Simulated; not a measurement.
# Cr3Al12, PBE: a self-consistent calculation at fixed positions

Program: an electronic-structure code (development build), plane waves with its own PAW datasets. The cell is a slab in vacuum. It was generated, and needn't be a real material.

## Input

Lengths are in Å, energies in eV and positions fractional. Keys for the starting density, mixing and convergence are left out.

```yaml
crystal:
  lattice:
    - [7.844447, 0.0, 0.0]
    - [-1.951241, 10.083939, 0.0]
    - [0.0, 0.0, 15.761951]
  atoms:
    - { symbol: Cr, position: [0.582264, 0.185624, 0.104856] }
    - { symbol: Cr, position: [0.918517, 0.598331, 0.13822] }
    - { symbol: Al, position: [0.331149, 0.990886, 0.015734] }
    - { symbol: Cr, position: [0.995908, 0.91522, 0.093956] }
    - { symbol: Al, position: [0.67231, 0.954371, 0.041098] }
    - { symbol: Al, position: [0.221258, 0.108379, 0.150656] }
    - { symbol: Al, position: [0.143113, 0.714015, 0.03918] }
    - { symbol: Al, position: [0.3924, 0.26585, 0.002468] }
    - { symbol: Al, position: [0.74024, 0.722986, 0.004691] }
    - { symbol: Al, position: [0.066256, 0.128553, 0.009871] }
    - { symbol: Al, position: [0.431556, 0.749346, 0.110212] }
    - { symbol: Al, position: [0.058686, 0.396343, 0.092386] }
    - { symbol: Al, position: [0.331437, 0.518226, 0.028297] }
    - { symbol: Al, position: [0.382592, 0.349867, 0.149756] }
    - { symbol: Al, position: [0.640723, 0.440897, 0.062149] }
kpoints:
  mp_grid: { grid: [3, 2, 1], shift: [0.5, 0.5, 0.0] }
magnetization:
  spin_polarized: false
scf:
  occupations: { method: fermi_dirac }
  lower_state_search: "off"
hamiltonian:
  pseudopotentials: { kind: paw }
  xc: pbe
basis:
  ecutwfc: 420
```

## Result

- Free energy: -16564.8010 eV per cell, -1104.3201 eV per atom (its zero depends on the PAW datasets)
- Energy extrapolated to zero smearing: -16564.4195 eV per cell
- Valence electrons: 78
- k-points at the start of the run: 3
- Spin: not polarised

Electrons near each atom are the smooth valence density's integral over a sphere (radii in Å: Cr 1.40, Al 1.40). The spheres may overlap, only waves up to 11 Å⁻¹ are summed, and the values aren't ionic charges.

| Atom | Electrons |
|---|---|
| Cr 1 | 13.07 |
| Cr 2 | 12.96 |
| Al 3 | 1.92 |
| Cr 4 | 13.07 |
| Al 5 | 1.92 |
| Al 6 | 2.06 |
| Al 7 | 2.06 |
| Al 8 | 2.21 |
| Al 9 | 1.78 |
| Al 10 | 1.98 |
| Al 11 | 1.87 |
| Al 12 | 1.89 |
| Al 13 | 2.09 |
| Al 14 | 2.20 |
| Al 15 | 2.06 |

Long-wave Fourier components of the smooth valence density, as its integral over the cell times exp(-iG·r), in electrons:

| h k l | d, Å | Re | Im |
|---|---|---|---|
| 0 0 1 | 15.762 | 61.3 | -38.1 |
| 0 1 0 | 10.084 | 4.98 | 0.32 |
| 0 1 1 | 8.494 | 6.31 | 0.08 |
| 0 1 -1 | 8.494 | 5.51 | 0.42 |
| 0 0 2 | 7.881 | 23.6 | -52.6 |
| 1 0 0 | 7.702 | 8.52 | 5.24 |
| 1 0 1 | 6.920 | 10.5 | -3.31 |
| 1 0 -1 | 6.920 | 0.60 | 10.6 |
| 1 -1 0 | 6.773 | 0.99 | -25.2 |
| 1 -1 1 | 6.223 | -14.5 | -15.8 |
| 1 -1 -1 | 6.223 | 18.0 | -20.5 |
| 0 1 2 | 6.210 | 7.74 | -3.04 |
| 0 1 -2 | 6.210 | 6.40 | 2.54 |
| 1 1 0 | 5.627 | -2.91 | 19.2 |

This state isn't known to be the ground state.
